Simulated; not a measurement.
# Al3Y3Ge2Ni, LDA with spin-orbit coupling: a self-consistent calculation at fixed positions

Program: an electronic-structure code (development build), plane waves with its own PAW datasets. The cell is strained, with displaced atoms. It was generated, and needn't be a real material.

## Input

Lengths are in Å, energies in eV and positions fractional. Keys for the starting density, mixing and convergence are left out.

```yaml
crystal:
  lattice:
    - [3.586409, 6.087372, -8.6e-05]
    - [-3.476247, 6.02377, -0.018358]
    - [0.010931, -0.00637, 4.168865]
  atoms:
    - { symbol: Al, position: [0.219504, 0.756126, 0.505082] }
    - { symbol: Al, position: [0.781431, 0.992625, 0.518604] }
    - { symbol: Al, position: [0.011357, 0.214588, 0.516812] }
    - { symbol: "Y", position: [0.600159, 0.406165, 0.954942] }
    - { symbol: "Y", position: [0.413102, 0.992867, 0.986749] }
    - { symbol: "Y", position: [0.95987, 0.58531, 0.000909] }
    - { symbol: Ge, position: [0.335597, 0.318297, 0.503406] }
    - { symbol: Ge, position: [0.664031, 0.690431, 0.512409] }
    - { symbol: Ni, position: [0.997184, 0.011727, 0.98262] }
kpoints:
  mp_grid: { grid: [3, 3, 4], shift: [0.5, 0.0, 0.5] }
magnetization:
  noncollinear: true
  spin_orbit: true
scf:
  occupations: { method: fermi_dirac }
hamiltonian:
  pseudopotentials: { kind: paw_fr }
  xc: lda
basis:
  ecutwfc: 420
```

## Result

- Free energy: -26989.0974 eV per cell, -2998.7886 eV per atom (its zero depends on the PAW datasets)
- Energy extrapolated to zero smearing: -26989.0133 eV per cell
- Valence electrons: 88
- k-points at the start of the run: 18
- Spin: spinor wavefunctions, with every site's spin moment under 0.01 μB

Electrons near each atom are the smooth valence density's integral over a sphere (radii in Å: Al 1.40, Y 1.40, Ge 1.40, Ni 1.38). The spheres may overlap, only waves up to 11 Å⁻¹ are summed, and the values aren't ionic charges.

| Atom | Electrons |
|---|---|
| Al 1 | 2.05 |
| Al 2 | 2.17 |
| Al 3 | 2.18 |
| Y 4 | 8.96 |
| Y 5 | 8.97 |
| Y 6 | 8.98 |
| Ge 7 | 13.09 |
| Ge 8 | 13.23 |
| Ni 9 | 17.71 |

Long-wave Fourier components of the smooth valence density, as its integral over the cell times exp(-iG·r), in electrons:

| h k l | d, Å | Re | Im |
|---|---|---|---|
| 1 0 0 | 6.149 | 0.48 | 2.98 |
| 1 1 0 | 6.055 | -2.54 | -3.05 |
| 0 1 0 | 6.053 | 3.32 | -0.81 |
| 0 0 1 | 4.169 | 10.1 | 5.78 |
| 2 1 0 | 3.532 | 26.9 | 7.22 |
| 1 -1 0 | 3.531 | 27.6 | -9.84 |
| 1 2 0 | 3.477 | 28.2 | -13.0 |
| 1 0 1 | 3.455 | 18.6 | 1.48 |
| 1 0 -1 | 3.446 | 21.3 | 2.84 |
| 0 1 -1 | 3.443 | 16.9 | -1.65 |
| 1 1 -1 | 3.439 | 19.7 | -5.54 |
| 1 1 1 | 3.429 | 21.5 | -0.84 |
| 0 1 1 | 3.424 | 18.1 | -0.77 |
| 2 0 0 | 3.075 | 12.8 | 2.71 |

This state isn't known to be the ground state.
